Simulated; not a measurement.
# TaAl3, RPBE: a self-consistent calculation at fixed positions

Program: an electronic-structure code (development build), plane waves with its own PAW datasets. The cell matches entry 4312726 of the Crystallography Open Database, at 1.048 times its volume per atom.

## Input

Lengths are in Å, energies in eV and positions fractional. Keys for the starting density, mixing and convergence are left out.

```yaml
crystal:
  lattice:
    - [0.0, 3.901128, 0.0]
    - [3.901128, 0.0, 0.0]
    - [1.950564, 1.950564, -4.336719]
  atoms:
    - { symbol: Ta, position: [0.5, 0.5, 0.0] }
    - { symbol: Al, position: [0.0, 0.0, 0.0] }
    - { symbol: Al, position: [0.75, 0.25, 0.5] }
    - { symbol: Al, position: [0.25, 0.75, 0.5] }
kpoints:
  mp_grid: { grid: [5, 5, 4], shift: [0.5, 0.5, 0.5] }
magnetization:
  spin_polarized: false
scf:
  occupations: { method: gaussian, width: 0.0497 }
  lower_state_search: "off"
hamiltonian:
  pseudopotentials: { kind: paw }
  xc: rpbe
basis:
  ecutwfc: 420
```

## Result

- Free energy: -11567.3807 eV per cell, -2891.8452 eV per atom (its zero depends on the PAW datasets)
- Energy extrapolated to zero smearing: -11567.3803 eV per cell
- Valence electrons: 22
- k-points at the start of the run: 30
- Spin: not polarised

Electrons near each atom are the smooth valence density's integral over a sphere (radii in Å: Ta 1.40, Al 1.40). The spheres may overlap, only waves up to 11 Å⁻¹ are summed, and the values aren't ionic charges.

| Atom | Electrons |
|---|---|
| Ta 1 | 11.23 |
| Al 2 | 2.30 |
| Al 3 | 2.25 |
| Al 4 | 2.25 |

Long-wave Fourier components of the smooth valence density, as its integral over the cell times exp(-iG·r), in electrons:

| h k l | d, Å | Re | Im |
|---|---|---|---|
| 0 0 1 | 4.337 | 7.76 | 0.00 |
| 0 1 0 | 3.558 | -6.98 | 0.00 |
| 0 1 1 | 3.558 | -6.98 | 0.00 |
| 1 0 0 | 3.558 | -6.98 | 0.00 |
| 1 0 1 | 3.558 | -6.98 | 0.00 |
| 1 1 1 | 2.759 | 5.57 | 0.00 |
| 1 -1 0 | 2.759 | 5.55 | 0.00 |
| 1 1 0 | 2.328 | 4.55 | 0.00 |
| 1 1 2 | 2.328 | 4.55 | 0.00 |
| 1 -1 1 | 2.328 | 4.55 | 0.00 |
| 1 -1 -1 | 2.328 | 4.55 | 0.00 |
| 0 1 2 | 2.323 | -4.37 | 0.00 |
| 0 1 -1 | 2.323 | -4.38 | 0.00 |
| 1 0 2 | 2.323 | -4.37 | 0.00 |

This state isn't known to be the ground state.
